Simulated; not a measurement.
# Hg4Er2Co8, r2SCAN: a self-consistent calculation at fixed positions

Program: an electronic-structure code (development build), plane waves with its own PAW datasets. The cell is a known structure type with other elements put in, then strained and with its atoms displaced. It was generated, and needn't be a real material.

## Input

Lengths are in Å, energies in eV and positions fractional. Keys for the starting density, mixing and convergence are left out.

```yaml
crystal:
  lattice:
    - [7.29809, 0.059919, 0.051347]
    - [0.059919, 7.65633, -0.063806]
    - [0.026735, -0.033222, 3.987386]
  atoms:
    - { symbol: Hg, position: [0.238762, 0.796744, 0.022245] }
    - { symbol: Hg, position: [0.733721, 0.69104, 0.472312] }
    - { symbol: Hg, position: [0.749826, 0.2155, 0.962427] }
    - { symbol: Hg, position: [0.268413, 0.252988, 0.547262] }
    - { symbol: Er, position: [0.019086, 0.047675, 0.529464] }
    - { symbol: Er, position: [0.503703, 0.514036, 0.92865] }
    - { symbol: Co, position: [0.359513, 0.063699, 0.039413] }
    - { symbol: Co, position: [0.404067, 0.835265, 0.466] }
    - { symbol: Co, position: [0.707734, 0.914833, 0.08498] }
    - { symbol: Co, position: [0.593322, 0.184324, 0.559292] }
    - { symbol: Co, position: [0.866655, 0.406246, 0.435381] }
    - { symbol: Co, position: [0.894256, 0.685622, 0.011331] }
    - { symbol: Co, position: [0.194507, 0.588404, 0.517658] }
    - { symbol: Co, position: [0.054435, 0.324508, 0.008844] }
kpoints:
  mp_grid: { grid: [3, 3, 5], shift: [0.5, 0.0, 0.5] }
magnetization:
  spin_polarized: false
scf:
  occupations: { method: fermi_dirac, width: 0.0188 }
  lower_state_search: standard
hamiltonian:
  pseudopotentials: { kind: paw }
  xc: r2scan
basis:
  ecutwfc: 500
```

## Result

- Free energy: -120540.3859 eV per cell, -8610.0276 eV per atom (its zero depends on the PAW datasets)
- Energy extrapolated to zero smearing: -120540.3350 eV per cell
- Valence electrons: 260
- k-points at the start of the run: 23
- Spin: not polarised

Electrons near each atom are the smooth valence density's integral over a sphere (radii in Å: Hg 1.40, Er 1.40, Co 1.39). The spheres may overlap, only waves up to 11 Å⁻¹ are summed, and the values aren't ionic charges.

| Atom | Electrons |
|---|---|
| Hg 1 | 19.26 |
| Hg 2 | 19.24 |
| Hg 3 | 19.49 |
| Hg 4 | 19.15 |
| Er 5 | 20.20 |
| Er 6 | 20.03 |
| Co 7 | 16.88 |
| Co 8 | 17.00 |
| Co 9 | 16.86 |
| Co 10 | 17.48 |
| Co 11 | 16.82 |
| Co 12 | 17.07 |
| Co 13 | 16.54 |
| Co 14 | 16.81 |

Long-wave Fourier components of the smooth valence density, as its integral over the cell times exp(-iG·r), in electrons:

| h k l | d, Å | Re | Im |
|---|---|---|---|
| 0 1 0 | 7.655 | 4.17 | -4.81 |
| 1 0 0 | 7.297 | 0.14 | 2.35 |
| 1 1 0 | 5.325 | -7.47 | -15.3 |
| 1 -1 0 | 5.239 | -13.9 | 0.36 |
| 0 0 1 | 3.987 | -1.06 | -0.70 |
| 0 2 0 | 3.827 | -27.5 | -14.0 |
| 2 0 0 | 3.648 | -27.0 | 9.94 |
| 0 1 -1 | 3.561 | -13.8 | 15.5 |
| 1 0 1 | 3.519 | 1.55 | 3.65 |
| 0 1 1 | 3.512 | 21.1 | -0.15 |
| 1 0 -1 | 3.478 | -12.2 | 17.1 |
| 1 2 0 | 3.412 | -0.34 | -2.28 |
| 1 -2 0 | 3.367 | -9.21 | -9.54 |
| 2 1 0 | 3.314 | -21.1 | -18.1 |

This state isn't known to be the ground state.
